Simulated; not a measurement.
# Sr3Mg4F16, r2SCAN: a self-consistent calculation at fixed positions

Program: an electronic-structure code (development build), plane waves with its own PAW datasets. The cell is a crystal's, with a point defect. It was generated, and needn't be a real material.

## Input

Lengths are in Å, energies in eV and positions fractional. Keys for the starting density, mixing and convergence are left out.

```yaml
crystal:
  lattice:
    - [3.767398, 0.051434, 5.690061]
    - [1.817251, -7.106629, -0.019684]
    - [3.93442, 0.06618, -5.806692]
  atoms:
    - { symbol: Sr, position: [0.204505, 0.333575, 0.142711] }
    - { symbol: Sr, position: [0.06627, 0.679587, 0.523863] }
    - { symbol: Sr, position: [0.590583, 0.694529, 0.064916] }
    - { symbol: Mg, position: [0.265515, 0.156429, 0.661713] }
    - { symbol: Mg, position: [0.746047, 0.148324, 0.196023] }
    - { symbol: Mg, position: [0.070403, 0.809615, 0.002732] }
    - { symbol: Mg, position: [0.550791, 0.82827, 0.501124] }
    - { symbol: F, position: [0.090978, 0.359179, 0.767105] }
    - { symbol: F, position: [0.6325, 0.31566, 0.263119] }
    - { symbol: F, position: [0.478098, 0.711538, 0.690753] }
    - { symbol: F, position: [0.989202, 0.694796, 0.14255] }
    - { symbol: F, position: [0.250755, 0.95357, 0.805964] }
    - { symbol: F, position: [0.679967, 0.940388, 0.26518] }
    - { symbol: F, position: [0.456399, 0.053108, 0.540666] }
    - { symbol: F, position: [0.939039, 0.043365, 0.001648] }
    - { symbol: F, position: [0.25954, 0.401138, 0.528405] }
    - { symbol: F, position: [0.785646, 0.413608, 0.992502] }
    - { symbol: F, position: [0.233007, 0.628782, 0.940485] }
    - { symbol: F, position: [0.765485, 0.590691, 0.482536] }
    - { symbol: F, position: [0.015518, 0.171317, 0.42218] }
    - { symbol: F, position: [0.516948, 0.145401, 0.882331] }
    - { symbol: F, position: [0.338439, 0.825229, 0.237937] }
    - { symbol: F, position: [0.864998, 0.836817, 0.736316] }
kpoints:
  mp_grid: { grid: [3, 3, 3], shift: [0.5, 0.5, 0.5] }
magnetization:
  spin_polarized: false
scf:
  occupations: { method: fermi_dirac, width: 0.0561 }
  lower_state_search: "off"
hamiltonian:
  pseudopotentials: { kind: paw }
  xc: r2scan
basis:
  ecutwfc: 500
```

## Result

- Free energy: -31355.4150 eV per cell, -1363.2789 eV per atom (its zero depends on the PAW datasets)
- Energy extrapolated to zero smearing: -31355.2944 eV per cell
- Valence electrons: 182
- k-points at the start of the run: 14
- Spin: not polarised

Electrons near each atom are the smooth valence density's integral over a sphere (radii in Å: Sr 1.40, Mg 1.40, F 0.96). The spheres may overlap, only waves up to 11 Å⁻¹ are summed, and the values aren't ionic charges.

| Atom | Electrons |
|---|---|
| Sr 1 | 7.93 |
| Sr 2 | 8.13 |
| Sr 3 | 8.03 |
| Mg 4 | 11.16 |
| Mg 5 | 11.42 |
| Mg 6 | 12.46 |
| Mg 7 | 10.56 |
| F 8 | 6.63 |
| F 9 | 6.82 |
| F 10 | 6.78 |
| F 11 | 6.93 |
| F 12 | 6.76 |
| F 13 | 6.83 |
| F 14 | 6.79 |
| F 15 | 6.69 |
| F 16 | 6.74 |
| F 17 | 6.61 |
| F 18 | 6.81 |
| F 19 | 6.72 |
| F 20 | 6.76 |
| F 21 | 6.68 |
| F 22 | 6.80 |
| F 23 | 6.73 |

Long-wave Fourier components of the smooth valence density, as its integral over the cell times exp(-iG·r), in electrons:

| h k l | d, Å | Re | Im |
|---|---|---|---|
| 0 1 0 | 7.133 | 14.5 | 13.2 |
| 0 0 1 | 6.360 | 4.99 | -1.97 |
| 1 0 0 | 6.192 | 2.67 | -7.10 |
| 1 0 -1 | 5.746 | -11.1 | 3.41 |
| 0 1 1 | 5.293 | -5.09 | 4.68 |
| 1 1 0 | 5.201 | -13.2 | 1.69 |
| 1 1 -1 | 4.479 | 22.5 | 30.1 |
| 1 -1 -1 | 4.471 | -16.4 | -22.1 |
| 0 1 -1 | 4.342 | 2.40 | 1.13 |
| 1 -1 0 | 4.283 | -8.06 | 3.58 |
| 1 0 1 | 3.744 | 40.4 | 5.16 |
| 1 1 1 | 3.688 | 38.8 | -3.22 |
| 0 2 0 | 3.567 | -25.6 | -2.76 |
| 1 0 -2 | 3.452 | 14.3 | -2.62 |

This state isn't known to be the ground state.
